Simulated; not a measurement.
# In2Sb4S8Br2, a composed functional: a self-consistent calculation at fixed positions

Program: an electronic-structure code (development build), plane waves with its own PAW datasets. The cell is a known structure type with other elements put in, at an estimated volume. It was generated, and needn't be a real material.

## Input

Lengths are in Å, energies in eV and positions fractional. Keys for the starting density, mixing and convergence are left out.

```yaml
crystal:
  lattice:
    - [0.0, 3.866329, 0.0]
    - [9.97547, -1.933164, 0.0]
    - [-4.608459, 1.933164, -10.201006]
  atoms:
    - { symbol: In, position: [0.16236, 0.88522, 0.5605] }
    - { symbol: In, position: [0.83764, 0.11478, 0.4395] }
    - { symbol: Sb, position: [0.45245, 0.68286, 0.77796] }
    - { symbol: Sb, position: [0.54755, 0.31714, 0.22204] }
    - { symbol: Sb, position: [0.79851, 0.69173, 0.09471] }
    - { symbol: Sb, position: [0.20149, 0.30827, 0.90529] }
    - { symbol: S, position: [0.18214, 0.49788, 0.1336] }
    - { symbol: S, position: [0.81786, 0.50212, 0.8664] }
    - { symbol: S, position: [0.40261, 0.82457, 0.01935] }
    - { symbol: S, position: [0.59739, 0.17543, 0.98065] }
    - { symbol: S, position: [0.03729, 0.85728, 0.7827] }
    - { symbol: S, position: [0.96271, 0.14272, 0.2173] }
    - { symbol: Br, position: [0.60543, 0.68056, 0.4697] }
    - { symbol: Br, position: [0.39457, 0.31944, 0.5303] }
    - { symbol: S, position: [0.28816, 0.92494, 0.34862] }
    - { symbol: S, position: [0.71184, 0.07506, 0.65138] }
kpoints:
  mp_grid: { grid: [5, 2, 2], shift: [0.0, 0.0, 0.0] }
magnetization:
  spin_polarized: false
scf:
  occupations: { method: fermi_dirac }
  lower_state_search: "off"
hamiltonian:
  pseudopotentials: { kind: paw }
  xc: { exchange: r2scan, correlation: pbesol }
basis:
  ecutwfc: 500
```

## Result

- Free energy: -50150.9254 eV per cell, -3134.4328 eV per atom (its zero depends on the PAW datasets)
- Energy extrapolated to zero smearing: -50150.9254 eV per cell
- Valence electrons: 148
- k-points at the start of the run: 12
- Spin: not polarised

Electrons near each atom are the smooth valence density's integral over a sphere (radii in Å: In 1.40, Sb 1.40, S 1.32, Br 1.40). The spheres may overlap, only waves up to 11 Å⁻¹ are summed, and the values aren't ionic charges.

| Atom | Electrons |
|---|---|
| In 1 | 11.38 |
| In 2 | 11.38 |
| Sb 3 | 12.90 |
| Sb 4 | 12.90 |
| Sb 5 | 12.86 |
| Sb 6 | 12.86 |
| S 7 | 5.35 |
| S 8 | 5.35 |
| S 9 | 5.34 |
| S 10 | 5.34 |
| S 11 | 5.33 |
| S 12 | 5.33 |
| Br 13 | 6.17 |
| Br 14 | 6.17 |
| S 15 | 5.38 |
| S 16 | 5.38 |

Long-wave Fourier components of the smooth valence density, as its integral over the cell times exp(-iG·r), in electrons:

| h k l | d, Å | Re | Im |
|---|---|---|---|
| 0 0 1 | 10.201 | 7.18 | 0.00 |
| 0 1 0 | 9.091 | 2.09 | 0.00 |
| 0 1 -1 | 8.828 | -11.1 | 0.00 |
| 0 1 1 | 5.718 | -40.9 | 0.00 |
| 0 1 -2 | 5.523 | -3.88 | 0.00 |
| 0 0 2 | 5.101 | 7.51 | 0.00 |
| 0 2 -1 | 4.984 | -14.0 | 0.00 |
| 0 2 0 | 4.545 | -28.8 | 0.00 |
| 0 2 -2 | 4.414 | -1.33 | 0.00 |
| 0 1 2 | 3.826 | 22.5 | 0.00 |
| 1 0 0 | 3.777 | -8.28 | 0.00 |
| 1 -1 1 | 3.777 | -8.28 | 0.00 |
| 0 1 -3 | 3.728 | -20.1 | 0.00 |
| 1 0 1 | 3.663 | 11.9 | 0.00 |

This state isn't known to be the ground state.
